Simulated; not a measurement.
# O7Ba2Cu3PrS, a composed functional: a self-consistent calculation at fixed positions

Program: an electronic-structure code (development build), plane waves with its own PAW datasets. The cell is a crystal's, with a point defect. It was generated, and needn't be a real material.

## Input

Lengths are in Å, energies in eV and positions fractional. Keys for the starting density, mixing and convergence are left out.

```yaml
crystal:
  lattice:
    - [4.045785, 0.025351, -0.033721]
    - [0.025781, 4.108397, 0.034517]
    - [-0.102287, 0.102956, 12.021752]
  atoms:
    - { symbol: O, position: [0.990935, 0.020209, 0.15629] }
    - { symbol: O, position: [0.029692, 0.982941, 0.850516] }
    - { symbol: O, position: [0.474624, 0.977891, 0.371712] }
    - { symbol: O, position: [0.503612, 0.020583, 0.62408] }
    - { symbol: Ba, position: [0.513075, 0.492507, 0.192204] }
    - { symbol: Ba, position: [0.500843, 0.495508, 0.824705] }
    - { symbol: Cu, position: [0.980274, 0.99714, 0.008113] }
    - { symbol: O, position: [0.019613, 0.506717, 0.00542] }
    - { symbol: Pr, position: [0.503992, 0.492655, 0.492041] }
    - { symbol: O, position: [0.012005, 0.480992, 0.376621] }
    - { symbol: O, position: [0.995846, 0.443002, 0.61263] }
    - { symbol: Cu, position: [0.052741, 0.014181, 0.350386] }
    - { symbol: Cu, position: [0.978012, 0.961153, 0.659198] }
    - { symbol: S, position: [0.462356, 0.001391, 0.047388] }
kpoints:
  mp_grid: { grid: [5, 5, 2], shift: [0.0, 0.5, 0.5] }
magnetization:
  spin_polarized: false
scf:
  occupations: { method: fermi_dirac, width: 0.0191 }
  lower_state_search: "off"
hamiltonian:
  pseudopotentials: { kind: paw }
  xc:
    exchange: { pbe: { weight: 1.0, kappa: 0.683, mu: 0.1778 } }
    correlation: pbesol
basis:
  ecutwfc: 420
```

## Result

- Free energy: -43419.2827 eV per cell, -3101.3773 eV per atom (its zero depends on the PAW datasets)
- Energy extrapolated to zero smearing: -43419.2674 eV per cell
- Valence electrons: 138
- k-points at the start of the run: 25
- Spin: not polarised

Electrons near each atom are the smooth valence density's integral over a sphere (radii in Å: O 0.95, Ba 1.40, Cu 1.40, Pr 1.40, S 1.32). The spheres may overlap, only waves up to 11 Å⁻¹ are summed, and the values aren't ionic charges.

| Atom | Electrons |
|---|---|
| O 1 | 5.59 |
| O 2 | 5.55 |
| O 3 | 5.67 |
| O 4 | 5.55 |
| Ba 5 | 7.49 |
| Ba 6 | 7.34 |
| Cu 7 | 19.94 |
| O 8 | 5.50 |
| Pr 9 | 10.31 |
| O 10 | 5.60 |
| O 11 | 5.54 |
| Cu 12 | 19.13 |
| Cu 13 | 18.54 |
| S 14 | 5.73 |

Long-wave Fourier components of the smooth valence density, as its integral over the cell times exp(-iG·r), in electrons:

| h k l | d, Å | Re | Im |
|---|---|---|---|
| 0 0 1 | 12.019 | -5.97 | -3.74 |
| 0 0 2 | 6.010 | 11.6 | -1.90 |
| 0 1 0 | 4.108 | 38.5 | -0.32 |
| 1 0 0 | 4.045 | 40.4 | -3.54 |
| 0 0 3 | 4.006 | 40.6 | -6.68 |
| 0 1 1 | 3.908 | 2.15 | 0.58 |
| 0 1 -1 | 3.867 | 9.56 | 1.75 |
| 1 0 -1 | 3.854 | 14.5 | 1.09 |
| 1 0 1 | 3.814 | 2.85 | 4.10 |
| 0 1 2 | 3.419 | -1.76 | -4.35 |
| 1 0 -2 | 3.382 | -5.70 | 2.48 |
| 0 1 -2 | 3.365 | -4.23 | 2.32 |
| 1 0 2 | 3.330 | 12.3 | 0.31 |
| 0 0 4 | 3.005 | -21.5 | -3.22 |

This state isn't known to be the ground state.
